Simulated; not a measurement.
# Se4Y4F4, PBEsol: a self-consistent calculation at fixed positions

Program: an electronic-structure code (development build), plane waves with its own PAW datasets. The cell is a slab in vacuum. It was generated, and needn't be a real material.

## Input

Lengths are in Å, energies in eV and positions fractional. Keys for the starting density, mixing and convergence are left out.

```yaml
crystal:
  lattice:
    - [11.462049, 0.0, 0.0]
    - [0.192456, -4.272284, 0.0]
    - [0.0, 0.0, 20.7036689]
  atoms:
    - { symbol: Se, position: [0.22417, 0.255769, 0.53583334] }
    - { symbol: Se, position: [0.476261, 0.762789, 0.46268311] }
    - { symbol: Se, position: [0.863207, 0.26083, 0.41729943] }
    - { symbol: Se, position: [0.842865, 0.778738, 0.57861465] }
    - { symbol: "Y", position: [0.117703, 0.256243, 0.42322873] }
    - { symbol: "Y", position: [0.595391, 0.760265, 0.56996702] }
    - { symbol: "Y", position: [0.624372, 0.233036, 0.40347519] }
    - { symbol: "Y", position: [0.070835, 0.801305, 0.59652481] }
    - { symbol: F, position: [0.2992, 0.764227, 0.51444515] }
    - { symbol: F, position: [0.399869, 0.281413, 0.48245562] }
    - { symbol: F, position: [0.861255, 0.759681, 0.45480291] }
    - { symbol: F, position: [0.852226, 0.273754, 0.53391547] }
kpoints:
  mp_grid: { grid: [2, 4, 1], shift: [0.5, 0.0, 0.0] }
magnetization:
  spin_polarized: false
scf:
  occupations: { method: fermi_dirac }
hamiltonian:
  pseudopotentials: { kind: paw }
  xc: pbesol
basis:
  ecutwfc: 420
```

## Result

- Free energy: -40074.1810 eV per cell, -3339.5151 eV per atom (its zero depends on the PAW datasets)
- Energy extrapolated to zero smearing: -40074.0347 eV per cell
- Valence electrons: 136
- k-points at the start of the run: 4
- Spin: not polarised

Electrons near each atom are the smooth valence density's integral over a sphere (radii in Å: Se 1.40, Y 1.40, F 0.96). The spheres may overlap, only waves up to 11 Å⁻¹ are summed, and the values aren't ionic charges.

| Atom | Electrons |
|---|---|
| Se 1 | 14.97 |
| Se 2 | 14.99 |
| Se 3 | 14.84 |
| Se 4 | 14.89 |
| Y 5 | 8.74 |
| Y 6 | 8.78 |
| Y 7 | 8.74 |
| Y 8 | 8.77 |
| F 9 | 6.63 |
| F 10 | 6.63 |
| F 11 | 6.58 |
| F 12 | 6.58 |

Long-wave Fourier components of the smooth valence density, as the integral over the cell of the density times exp(-iG·r), in electrons:

| h k l | d, Å | Re | Im |
|---|---|---|---|
| 0 0 1 | 20.704 | -123 | -1.53 |
| 1 0 0 | 11.450 | 7.97 | 9.11 |
| 0 0 2 | 10.352 | 89.1 | 2.29 |
| 1 0 1 | 10.020 | -1.30 | -0.41 |
| 1 0 -1 | 10.020 | -9.06 | -11.1 |
| 1 0 2 | 7.679 | -8.32 | -12.0 |
| 1 0 -2 | 7.679 | 4.28 | 5.84 |
| 0 0 3 | 6.901 | -46.3 | -1.96 |
| 1 0 3 | 5.911 | 17.5 | 24.0 |
| 1 0 -3 | 5.911 | 4.16 | 3.96 |
| 2 0 0 | 5.725 | -4.83 | 18.8 |
| 2 0 1 | 5.518 | 7.06 | -23.9 |
| 2 0 -1 | 5.518 | 3.12 | -14.4 |
| 0 0 4 | 5.176 | 7.36 | 0.72 |

This state isn't known to be the ground state.
